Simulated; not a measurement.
# K3CsPb2Cd2, PBE: a self-consistent calculation at fixed positions

Program: an electronic-structure code (development build), plane waves with its own PAW datasets. The cell is a crystal's, with a point defect. It was generated, and needn't be a real material.

## Input

Lengths are in Å, energies in eV and positions fractional. Keys for the starting density, mixing and convergence are left out.

```yaml
crystal:
  lattice:
    - [-6.669082, -0.050531, -0.026248]
    - [-0.01139, -4.476636, 5.630749]
    - [0.055916, 4.504799, 5.652863]
  atoms:
    - { symbol: K, position: [0.736267, 0.30958, 0.011831] }
    - { symbol: K, position: [0.308735, 0.072515, 0.327643] }
    - { symbol: K, position: [0.747121, 0.962806, 0.639696] }
    - { symbol: Cs, position: [0.266986, 0.701907, 0.922433] }
    - { symbol: Pb, position: [0.742664, 0.743876, 0.217575] }
    - { symbol: Pb, position: [0.258018, 0.221513, 0.817349] }
    - { symbol: Cd, position: [0.97032, 0.466281, 0.491814] }
    - { symbol: Cd, position: [0.511191, 0.515433, 0.534566] }
kpoints:
  mp_grid: { grid: [3, 3, 3], shift: [0.5, 0.5, 0.0] }
magnetization:
  spin_polarized: false
scf:
  occupations: { method: fermi_dirac }
  lower_state_search: "off"
hamiltonian:
  pseudopotentials: { kind: paw }
  xc: pbe
basis:
  ecutwfc: 420
```

## Result

- Free energy: -50606.6587 eV per cell, -6325.8323 eV per atom (its zero depends on the PAW datasets)
- Energy extrapolated to zero smearing: -50606.6280 eV per cell
- Valence electrons: 104
- k-points at the start of the run: 14
- Spin: not polarised

Electrons near each atom are the smooth valence density's integral over a sphere (radii in Å: K 1.40, Cs 1.40, Pb 1.40, Cd 1.40). The spheres may overlap, only waves up to 11 Å⁻¹ are summed, and the values aren't ionic charges.

| Atom | Electrons |
|---|---|
| K 1 | 7.83 |
| K 2 | 7.82 |
| K 3 | 7.82 |
| Cs 4 | 6.70 |
| Pb 5 | 12.05 |
| Pb 6 | 12.04 |
| Cd 7 | 18.65 |
| Cd 8 | 18.67 |

Long-wave Fourier components of the smooth valence density, as its integral over the cell times exp(-iG·r), in electrons:

| h k l | d, Å | Re | Im |
|---|---|---|---|
| 0 0 1 | 7.043 | -23.4 | 4.08 |
| 0 1 0 | 7.010 | -25.1 | -4.02 |
| 1 0 0 | 6.668 | -5.75 | 5.89 |
| 0 1 1 | 5.642 | 37.0 | -2.90 |
| 1 0 -1 | 4.883 | -13.1 | -3.43 |
| 1 1 0 | 4.848 | -15.1 | -10.6 |
| 1 -1 0 | 4.815 | 12.2 | -2.42 |
| 1 0 1 | 4.803 | 12.3 | -8.74 |
| 0 1 -1 | 4.490 | 9.50 | -0.04 |
| 1 -1 -1 | 4.324 | 4.96 | -6.08 |
| 1 1 1 | 4.290 | -1.70 | 15.0 |
| 1 1 -1 | 3.751 | 14.2 | -3.85 |
| 1 -1 1 | 3.699 | -12.7 | -1.36 |
| 0 0 2 | 3.522 | 18.0 | -0.15 |

This state isn't known to be the ground state.
